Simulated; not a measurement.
# Zr2N2Br2, a composed functional: a self-consistent calculation at fixed positions

Program: an electronic-structure code (development build), plane waves with its own PAW datasets. The cell matches entry 1537487 of the Crystallography Open Database, at 0.997 times its volume per atom.

## Input

Lengths are in Å, energies in eV and positions fractional. Keys for the starting density, mixing and convergence are left out.

```yaml
crystal:
  lattice:
    - [4.111464, 0.0, 0.0]
    - [0.0, 3.577053, 0.0]
    - [0.0, 0.0, 8.69141]
  atoms:
    - { symbol: Zr, position: [0.0, 0.5, 0.095] }
    - { symbol: Zr, position: [0.5, 0.0, 0.905] }
    - { symbol: "N", position: [0.0, 0.0, 0.965] }
    - { symbol: "N", position: [0.5, 0.5, 0.035] }
    - { symbol: Br, position: [0.0, 0.0, 0.35] }
    - { symbol: Br, position: [0.5, 0.5, 0.65] }
kpoints:
  mp_grid: { grid: [5, 5, 2], shift: [0.5, 0.0, 0.5] }
magnetization:
  spin_polarized: false
scf:
  occupations: { method: fermi_dirac }
  lower_state_search: "off"
hamiltonian:
  pseudopotentials: { kind: paw }
  xc: { exchange: { pbe: 0.48, slater: 0.52 }, correlation: pbe }
basis:
  ecutwfc: 420
```

## Result

- Free energy: -14403.2570 eV per cell, -2400.5428 eV per atom (its zero depends on the PAW datasets)
- Energy extrapolated to zero smearing: -14403.2570 eV per cell
- Valence electrons: 48
- k-points at the start of the run: 9
- Spin: not polarised

Electrons near each atom are the smooth valence density's integral over a sphere (radii in Å: Zr 1.40, N 1.02, Br 1.40). The spheres may overlap, only waves up to 11 Å⁻¹ are summed, and the values aren't ionic charges.

| Atom | Electrons |
|---|---|
| Zr 1 | 10.36 |
| Zr 2 | 10.36 |
| N 3 | 5.04 |
| N 4 | 5.04 |
| Br 5 | 6.04 |
| Br 6 | 6.04 |

Long-wave Fourier components of the smooth valence density, as its integral over the cell times exp(-iG·r), in electrons:

| h k l | d, Å | Re | Im |
|---|---|---|---|
| 0 0 1 | 8.691 | 19.7 | 0.00 |
| 0 0 2 | 4.346 | 10.9 | 0.00 |
| 1 0 1 | 3.717 | 0.00 | -12.7 |
| 1 0 -1 | 3.717 | 0.00 | 12.7 |
| 0 1 1 | 3.308 | 0.00 | 3.36 |
| 0 1 -1 | 3.308 | 0.00 | -3.36 |
| 1 0 2 | 2.987 | 0.00 | -2.64 |
| 1 0 -2 | 2.987 | 0.00 | 2.64 |
| 0 0 3 | 2.897 | 8.23 | 0.00 |
| 0 1 2 | 2.762 | 0.00 | 17.1 |
| 0 1 -2 | 2.762 | 0.00 | -17.1 |
| 1 1 0 | 2.699 | 0.57 | 0.00 |
| 1 -1 0 | 2.699 | 0.57 | 0.00 |
| 1 1 1 | 2.577 | -4.44 | 0.00 |

This state isn't known to be the ground state.
